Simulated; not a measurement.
# F6CuPd, a composed functional: a self-consistent calculation at fixed positions

Program: an electronic-structure code (development build), plane waves with its own PAW datasets. The cell is a known structure type with other elements put in, at an estimated volume. It was generated, and needn't be a real material.

## Input

Lengths are in Å, energies in eV and positions fractional. Keys for the starting density, mixing and convergence are left out.

```yaml
crystal:
  lattice:
    - [2.44748174, 4.23915556, 0.0]
    - [-2.44748174, 4.23915556, 0.0]
    - [0.0, -2.82610338, 4.4166031]
  atoms:
    - { symbol: F, position: [0.244, 0.624, 0.775] }
    - { symbol: F, position: [0.907, 0.244, 0.775] }
    - { symbol: F, position: [0.624, 0.907, 0.775] }
    - { symbol: F, position: [0.756, 0.376, 0.225] }
    - { symbol: F, position: [0.093, 0.756, 0.225] }
    - { symbol: F, position: [0.376, 0.093, 0.225] }
    - { symbol: Cu, position: [0.5, 0.5, 0.5] }
    - { symbol: Pd, position: [0.0, 0.0, 0.0] }
kpoints:
  mp_grid: { grid: [5, 5, 4], shift: [0.0, 0.0, 0.0] }
magnetization:
  spin_polarized: false
scf:
  occupations: { method: fermi_dirac }
  lower_state_search: "off"
hamiltonian:
  pseudopotentials: { kind: paw }
  xc: { exchange: { slater: 0.32, rpw86: 0.68 }, correlation: lyp }
basis:
  ecutwfc: 420
```

## Result

- Free energy: -18386.9439 eV per cell, -2298.3680 eV per atom (its zero depends on the PAW datasets)
- Energy extrapolated to zero smearing: -18386.8340 eV per cell
- Valence electrons: 79
- k-points at the start of the run: 51
- Spin: not polarised

Electrons near each atom are the smooth valence density's integral over a sphere (radii in Å: F 0.96, Cu 1.40, Pd 1.40). The spheres may overlap, only waves up to 11 Å⁻¹ are summed, and the values aren't ionic charges.

| Atom | Electrons |
|---|---|
| F 1 | 6.75 |
| F 2 | 6.75 |
| F 3 | 6.75 |
| F 4 | 6.75 |
| F 5 | 6.75 |
| F 6 | 6.75 |
| Cu 7 | 18.59 |
| Pd 8 | 19.25 |

Long-wave Fourier components of the smooth valence density, as the integral over the cell of the density times exp(-iG·r), in electrons:

| h k l | d, Å | Re | Im |
|---|---|---|---|
| 0 0 1 | 4.417 | 3.60 | 0.00 |
| 0 1 0 | 4.037 | -0.49 | 0.00 |
| 1 0 0 | 4.037 | -0.49 | 0.00 |
| 1 1 -1 | 4.037 | -0.49 | 0.00 |
| 1 1 0 | 3.571 | 31.1 | 0.00 |
| 0 1 -1 | 3.571 | 31.1 | 0.00 |
| 1 0 -1 | 3.571 | 31.1 | 0.00 |
| 0 1 1 | 2.610 | 21.2 | 0.00 |
| 1 0 1 | 2.610 | 21.2 | 0.00 |
| 1 1 -2 | 2.610 | 21.2 | 0.00 |
| 1 -1 0 | 2.447 | 8.64 | 0.00 |
| 1 2 -1 | 2.447 | 8.63 | 0.00 |
| 2 1 -1 | 2.447 | 8.63 | 0.00 |
| 1 1 1 | 2.247 | -4.49 | 0.00 |

This state isn't known to be the ground state.
